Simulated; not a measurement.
# Mo2O8Te2Fe2, PBEsol: a self-consistent calculation at fixed positions

Program: an electronic-structure code (development build), plane waves with its own PAW datasets. The cell is a slab in vacuum. It was generated, and needn't be a real material.

## Input

Lengths are in Å, energies in eV and positions fractional. Keys for the starting density, mixing and convergence are left out.

```yaml
crystal:
  lattice:
    - [5.272475, 0.0, 0.0]
    - [0.059714, 6.896857, 0.0]
    - [0.0, 0.0, 16.907675]
  atoms:
    - { symbol: Mo, position: [0.004746, 0.753039, 0.247089] }
    - { symbol: Mo, position: [0.007879, 0.254293, 0.043284] }
    - { symbol: O, position: [0.205726, 0.248649, 0.128474] }
    - { symbol: O, position: [0.213565, 0.539695, 0.251816] }
    - { symbol: O, position: [0.202928, 0.260614, 0.371903] }
    - { symbol: O, position: [0.191018, 0.966936, 0.248193] }
    - { symbol: O, position: [0.797878, 0.754499, 0.156425] }
    - { symbol: O, position: [0.795746, 0.027944, 0.044926] }
    - { symbol: O, position: [0.781527, 0.75814, 0.335428] }
    - { symbol: O, position: [0.78487, 0.467913, 0.043262] }
    - { symbol: Te, position: [0.708814, 0.254801, 0.247901] }
    - { symbol: Te, position: [0.303768, 0.73513, 0.04367] }
    - { symbol: Fe, position: [0.268427, 0.264147, 0.247843] }
    - { symbol: Fe, position: [0.715598, 0.748039, 0.046422] }
kpoints:
  mp_grid: { grid: [4, 3, 1], shift: [0.5, 0.5, 0.0] }
magnetization:
  spin_polarized: false
scf:
  occupations: { method: gaussian, width: 0.164 }
  lower_state_search: "off"
hamiltonian:
  pseudopotentials: { kind: paw }
  xc: pbesol
basis:
  ecutwfc: 420
```

## Result

- Free energy: -36968.4867 eV per cell, -2640.6062 eV per atom (its zero depends on the PAW datasets)
- Energy extrapolated to zero smearing: -36968.3544 eV per cell
- Valence electrons: 140
- k-points at the start of the run: 6
- Spin: not polarised

Electrons near each atom are the smooth valence density's integral over a sphere (radii in Å: Mo 1.40, O 0.95, Te 1.40, Fe 1.40). The spheres may overlap, only waves up to 11 Å⁻¹ are summed, and the values aren't ionic charges.

| Atom | Electrons |
|---|---|
| Mo 1 | 13.62 |
| Mo 2 | 13.15 |
| O 3 | 5.64 |
| O 4 | 5.65 |
| O 5 | 5.20 |
| O 6 | 5.66 |
| O 7 | 5.62 |
| O 8 | 5.55 |
| O 9 | 5.44 |
| O 10 | 5.58 |
| Te 11 | 13.95 |
| Te 12 | 14.17 |
| Fe 13 | 15.89 |
| Fe 14 | 16.18 |

Long-wave Fourier components of the smooth valence density, as its integral over the cell times exp(-iG·r), in electrons:

| h k l | d, Å | Re | Im |
|---|---|---|---|
| 0 0 1 | 16.908 | 55.4 | -91.4 |
| 0 0 2 | 8.454 | -13.5 | -30.2 |
| 0 1 0 | 6.897 | -3.12 | 0.68 |
| 0 1 1 | 6.386 | -9.70 | 15.7 |
| 0 1 -1 | 6.386 | 6.94 | 12.3 |
| 0 0 3 | 5.636 | 31.7 | 3.76 |
| 0 1 2 | 5.344 | 7.26 | 21.1 |
| 0 1 -2 | 5.344 | -7.85 | 20.6 |
| 1 0 0 | 5.272 | 21.2 | -0.51 |
| 1 0 1 | 5.033 | -1.00 | -4.03 |
| 1 0 -1 | 5.033 | 13.6 | 26.1 |
| 1 0 2 | 4.474 | 1.65 | 13.6 |
| 1 0 -2 | 4.474 | -11.1 | 21.0 |
| 0 1 3 | 4.364 | 15.6 | 9.02 |

This state isn't known to be the ground state.
